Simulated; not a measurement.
# Re6V2, PBEsol with spin-orbit coupling: a self-consistent calculation at fixed positions

Program: an electronic-structure code (development build), plane waves with its own PAW datasets. The cell is a known structure type with other elements put in, at an estimated volume. It was generated, and needn't be a real material.

## Input

Lengths are in Å, energies in eV and positions fractional. Keys for the starting density, mixing and convergence are left out.

```yaml
crystal:
  lattice:
    - [3.9105133, 3.9105133, 0.0]
    - [-3.9105133, 3.9105133, 0.0]
    - [1.95525665, 1.95525665, -3.94049953]
  atoms:
    - { symbol: Re, position: [0.0, 0.5, 0.0], spin: 2, spin_axis: [0.70711, 0.70711, 0.0] }
    - { symbol: Re, position: [0.5, 0.0, 0.0], spin: 2, spin_axis: [0.70711, 0.70711, 0.0] }
    - { symbol: Re, position: [0.0, 0.75, 0.5], spin: 2, spin_axis: [0.70711, 0.70711, 0.0] }
    - { symbol: Re, position: [0.5, 0.25, 0.5], spin: 2, spin_axis: [0.70711, 0.70711, 0.0] }
    - { symbol: Re, position: [0.0, 0.25, 0.5], spin: 2, spin_axis: [0.70711, 0.70711, 0.0] }
    - { symbol: Re, position: [0.5, 0.75, 0.5], spin: 2, spin_axis: [0.70711, 0.70711, 0.0] }
    - { symbol: V, position: [0.0, 0.0, 0.0], spin: 2, spin_axis: [0.70711, 0.70711, 0.0] }
    - { symbol: V, position: [0.5, 0.5, 0.0], spin: 2, spin_axis: [0.70711, 0.70711, 0.0] }
kpoints:
  mp_grid: { grid: [4, 3, 5], shift: [0.5, 0.5, 0.5] }
magnetization:
  noncollinear: true
  spin_orbit: true
scf:
  occupations: { method: gaussian, width: 0.0137 }
hamiltonian:
  pseudopotentials: { kind: paw_fr }
  xc: pbesol
basis:
  ecutwfc: 420
```

## Result

- Free energy: -70351.6992 eV per cell, -8793.9624 eV per atom (its zero depends on the PAW datasets)
- Energy extrapolated to zero smearing: -70351.6988 eV per cell
- Valence electrons: 116
- k-points at the start of the run: 20
- Spin: spinor wavefunctions, with every site's spin moment under 0.01 μB

Electrons near each atom are the smooth valence density's integral over a sphere (radii in Å: Re 1.40, V 1.40). The spheres may overlap, only waves up to 11 Å⁻¹ are summed, and the values aren't ionic charges.

| Atom | Electrons |
|---|---|
| Re 1 | 13.79 |
| Re 2 | 13.79 |
| Re 3 | 13.80 |
| Re 4 | 13.80 |
| Re 5 | 13.80 |
| Re 6 | 13.80 |
| V 7 | 12.51 |
| V 8 | 12.51 |

Long-wave Fourier components of the smooth valence density, as its integral over the cell times exp(-iG·r), in electrons:

| h k l | d, Å | Re | Im |
|---|---|---|---|
| 0 0 1 | 3.941 | -1.07 | 0.00 |
| 1 1 0 | 3.503 | -0.52 | 0.00 |
| 1 1 1 | 3.503 | -0.52 | 0.00 |
| 1 -1 0 | 3.503 | -0.52 | 0.00 |
| 1 -1 1 | 3.503 | -0.52 | 0.00 |
| 0 2 0 | 2.765 | 0.65 | 0.00 |
| 2 0 1 | 2.765 | 0.70 | 0.00 |
| 0 2 1 | 2.264 | 46.5 | 0.00 |
| 0 2 -1 | 2.264 | 46.5 | 0.00 |
| 2 0 0 | 2.264 | 46.5 | 0.00 |
| 2 0 2 | 2.264 | 46.5 | 0.00 |
| 1 1 2 | 2.181 | 1.93 | 0.00 |
| 1 1 -1 | 2.181 | 1.92 | 0.00 |
| 1 -1 2 | 2.181 | 1.93 | 0.00 |

This state isn't known to be the ground state.
